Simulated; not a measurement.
# ZrSi2Ti2, HSE06: a self-consistent calculation at fixed positions

Program: an electronic-structure code (development build), plane waves with its own PAW datasets. The cell is a known structure type with other elements put in, at an estimated volume. It was generated, and needn't be a real material.

## Input

Lengths are in Å, energies in eV and positions fractional. Keys for the starting density, mixing and convergence are left out.

```yaml
crystal:
  lattice:
    - [0.0, 3.83929719, 0.0]
    - [3.83929719, 0.0, 0.0]
    - [1.9196486, 1.9196486, -4.95525284]
  atoms:
    - { symbol: Zr, position: [0.0, 0.0, 0.0] }
    - { symbol: Si, position: [0.38, 0.38, 0.24] }
    - { symbol: Si, position: [0.62, 0.62, 0.76] }
    - { symbol: Ti, position: [0.75, 0.25, 0.5], spin: 1.0 }
    - { symbol: Ti, position: [0.25, 0.75, 0.5], spin: -1.0 }
kpoints:
  mp_grid: { grid: [3, 3, 2], shift: [0, 0, 0] }
magnetization:
  spin_polarized: true
scf:
  occupations: { method: fermi_dirac }
hamiltonian:
  pseudopotentials: { kind: paw }
  xc: hse06
basis:
  ecutwfc: 420
```

## Result

The hybrid ran on the mesh above. Its free energy and density were then corrected to a 5×5×4 mesh, by adding the change that a PBE run showed between the two meshes.

- Free energy: -10458.0031 eV per cell, -2091.6006 eV per atom (its zero depends on the PAW datasets)
- Valence electrons: 44
- k-points at the start of the run: 8
- Spin: collinear
- Total spin moment of the cell: about -0.4 μB

Electrons near each atom are the smooth valence density's integral over a sphere (radii in Å: Zr 1.40, Si 1.40, Ti 1.40). The spheres may overlap, only waves up to 11 Å⁻¹ are summed, and the values aren't ionic charges. The spin moments are the program's own, from other spheres that don't overlap.

| Atom | Electrons | Spin moment, μB |
|---|---|---|
| Zr 1 | 9.94 | -0.10 |
| Si 2 | 4.21 | 0.00 |
| Si 3 | 4.21 | 0.00 |
| Ti 4 | 11.71 | -0.07 |
| Ti 5 | 11.71 | -0.07 |

Long-wave Fourier components of the smooth valence density, as its integral over the cell times exp(-iG·r), in electrons:

| h k l | d, Å | Re | Im |
|---|---|---|---|
| 0 0 1 | 4.955 | -10.5 | 0.00 |
| 0 1 0 | 3.580 | 4.62 | 0.00 |
| 1 0 0 | 3.580 | 4.62 | 0.00 |
| 0 1 1 | 3.580 | 4.62 | 0.00 |
| 1 0 1 | 3.580 | 4.62 | 0.00 |
| 1 1 1 | 2.715 | -6.58 | 0.00 |
| 1 -1 0 | 2.715 | -6.56 | 0.00 |
| 0 1 2 | 2.504 | 5.36 | 0.00 |
| 0 1 -1 | 2.504 | 5.36 | 0.00 |
| 1 0 2 | 2.504 | 5.36 | 0.00 |
| 1 0 -1 | 2.504 | 5.36 | 0.00 |
| 0 0 2 | 2.478 | 15.6 | 0.00 |
| 1 1 2 | 2.381 | 16.0 | 0.00 |
| 1 1 0 | 2.381 | 16.0 | 0.00 |

This state isn't known to be the ground state.
